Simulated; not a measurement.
# Pt4Bi4, a composed functional: a self-consistent calculation at fixed positions

Program: an electronic-structure code (development build), plane waves with its own PAW datasets. The cell is strained, with displaced atoms. It was generated, and needn't be a real material.

## Input

Lengths are in Å, energies in eV and positions fractional. Keys for the starting density, mixing and convergence are left out.

```yaml
crystal:
  lattice:
    - [4.200002, 0.035514, -5.339413]
    - [-2.090236, 3.695889, -0.016498]
    - [4.211576, -0.006281, 5.34851]
  atoms:
    - { symbol: Pt, position: [0.997515, 0.978096, 0.98184] }
    - { symbol: Pt, position: [0.546786, 0.05385, 0.544318] }
    - { symbol: Pt, position: [0.283408, 0.026352, 0.785061] }
    - { symbol: Pt, position: [0.783974, 0.078068, 0.289216] }
    - { symbol: Bi, position: [0.021942, 0.66651, 0.306577] }
    - { symbol: Bi, position: [0.524014, 0.72335, 0.811343] }
    - { symbol: Bi, position: [0.474941, 0.340459, 0.22086] }
    - { symbol: Bi, position: [0.956917, 0.259058, 0.688244] }
kpoints:
  mp_grid: { grid: [2, 3, 2], shift: [0, 0, 0] }
magnetization:
  spin_polarized: false
scf:
  occupations: { method: fermi_dirac }
hamiltonian:
  pseudopotentials: { kind: paw }
  xc:
    exchange: hjs_pbesol
    correlation: pbesol
    exx: { coeff: 0.244, omega: 0.225 }
basis:
  ecutwfc: 420
```

## Result

The hybrid ran on the mesh above. Its free energy and density were then corrected to a 3×5×3 mesh, by adding the change that a PBEsol run showed between the two meshes.

- Free energy: -98820.4553 eV per cell, -12352.5569 eV per atom (its zero depends on the PAW datasets)
- Valence electrons: 132
- k-points at the start of the run: 8
- Spin: not polarised

Electrons near each atom are the smooth valence density's integral over a sphere (radii in Å: Pt 1.40, Bi 1.40). The spheres may overlap, only waves up to 11 Å⁻¹ are summed, and the values aren't ionic charges.

| Atom | Electrons |
|---|---|
| Pt 1 | 17.15 |
| Pt 2 | 17.31 |
| Pt 3 | 17.48 |
| Pt 4 | 17.50 |
| Bi 5 | 13.00 |
| Bi 6 | 13.13 |
| Bi 7 | 12.96 |
| Bi 8 | 13.19 |

Long-wave Fourier components of the smooth valence density, as its integral over the cell times exp(-iG·r), in electrons:

| h k l | d, Å | Re | Im |
|---|---|---|---|
| 1 0 0 | 6.054 | 0.46 | 6.34 |
| 0 0 1 | 6.043 | -1.98 | 5.37 |
| 1 0 -1 | 5.344 | -7.01 | -2.91 |
| 0 1 -1 | 3.956 | 4.41 | -4.27 |
| 1 -1 0 | 3.935 | -3.94 | 0.86 |
| 0 1 0 | 3.703 | 36.7 | -10.6 |
| 1 0 1 | 3.668 | 28.0 | -16.4 |
| 1 -1 1 | 3.646 | 25.0 | -5.52 |
| 2 0 -1 | 3.207 | 0.95 | 2.59 |
| 1 0 -2 | 3.202 | 1.35 | -2.68 |
| 1 1 -1 | 3.055 | -27.3 | 0.58 |
| 1 -1 -1 | 3.033 | 31.1 | -4.75 |
| 2 0 0 | 3.027 | 29.7 | 5.26 |
| 0 0 2 | 3.022 | -24.3 | 8.95 |

This state isn't known to be the ground state.
